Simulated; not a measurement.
# Cs3GaF6, r2SCAN: a self-consistent calculation at fixed positions

Program: an electronic-structure code (development build), plane waves with its own PAW datasets. The cell is strained, with displaced atoms. It was generated, and needn't be a real material.

## Input

Lengths are in Å, energies in eV and positions fractional. Keys for the starting density, mixing and convergence are left out.

```yaml
crystal:
  lattice:
    - [0.16826, 4.583509, 4.673553]
    - [4.856673, -0.14319, 4.985003]
    - [4.711226, 4.749513, 0.002256]
  atoms:
    - { symbol: Cs, position: [0.722699, 0.751733, 0.746068] }
    - { symbol: Cs, position: [0.247816, 0.245574, 0.241478] }
    - { symbol: Cs, position: [0.963667, 0.029101, 0.012295] }
    - { symbol: Ga, position: [0.526456, 0.48079, 0.482891] }
    - { symbol: F, position: [0.30658, 0.700233, 0.707246] }
    - { symbol: F, position: [0.693593, 0.294387, 0.70877] }
    - { symbol: F, position: [0.719166, 0.312351, 0.285831] }
    - { symbol: F, position: [0.287962, 0.706395, 0.292503] }
    - { symbol: F, position: [0.705276, 0.717909, 0.299827] }
    - { symbol: F, position: [0.322961, 0.304846, 0.679473] }
kpoints:
  mp_grid: { grid: [4, 3, 4], shift: [0.0, 0.5, 0.5] }
magnetization:
  spin_polarized: false
scf:
  occupations: { method: methfessel_paxton, width: 0.0116 }
  lower_state_search: "off"
hamiltonian:
  pseudopotentials: { kind: paw }
  xc: r2scan
total_charge: 2
basis:
  ecutwfc: 500
```

## Result

- Free energy: -25720.6194 eV per cell, -2572.0619 eV per atom (its zero depends on the PAW datasets)
- Energy extrapolated to zero smearing: -25720.6194 eV per cell
- Valence electrons: 80
- k-points at the start of the run: 24
- Spin: not polarised

Electrons near each atom are the smooth valence density's integral over a sphere (radii in Å: Cs 1.40, Ga 1.40, F 0.96). The spheres may overlap, only waves up to 11 Å⁻¹ are summed, and the values aren't ionic charges.

| Atom | Electrons |
|---|---|
| Cs 1 | 6.61 |
| Cs 2 | 6.62 |
| Cs 3 | 6.61 |
| Ga 4 | 13.22 |
| F 5 | 6.52 |
| F 6 | 6.62 |
| F 7 | 6.75 |
| F 8 | 6.55 |
| F 9 | 6.56 |
| F 10 | 6.62 |

Long-wave Fourier components of the smooth valence density, as its integral over the cell times exp(-iG·r), in electrons:

| h k l | d, Å | Re | Im |
|---|---|---|---|
| 0 1 0 | 5.715 | -16.3 | -2.08 |
| 1 1 1 | 5.496 | -15.6 | -0.29 |
| 0 0 1 | 5.490 | -16.1 | -2.05 |
| 1 0 0 | 5.242 | -17.9 | 3.58 |
| 1 1 0 | 4.813 | 20.4 | -0.54 |
| 1 0 1 | 4.731 | 19.8 | -2.89 |
| 0 1 1 | 4.692 | 19.5 | 0.51 |
| 0 1 -1 | 3.489 | 13.5 | 0.03 |
| 1 2 1 | 3.476 | 13.5 | 5.62 |
| 1 1 2 | 3.345 | 12.0 | 2.45 |
| 1 -1 0 | 3.318 | 11.9 | -1.07 |
| 2 1 1 | 3.269 | 12.1 | -0.08 |
| 1 0 -1 | 3.254 | 12.4 | 1.86 |
| 1 2 0 | 2.999 | -4.50 | -2.55 |

This state isn't known to be the ground state.
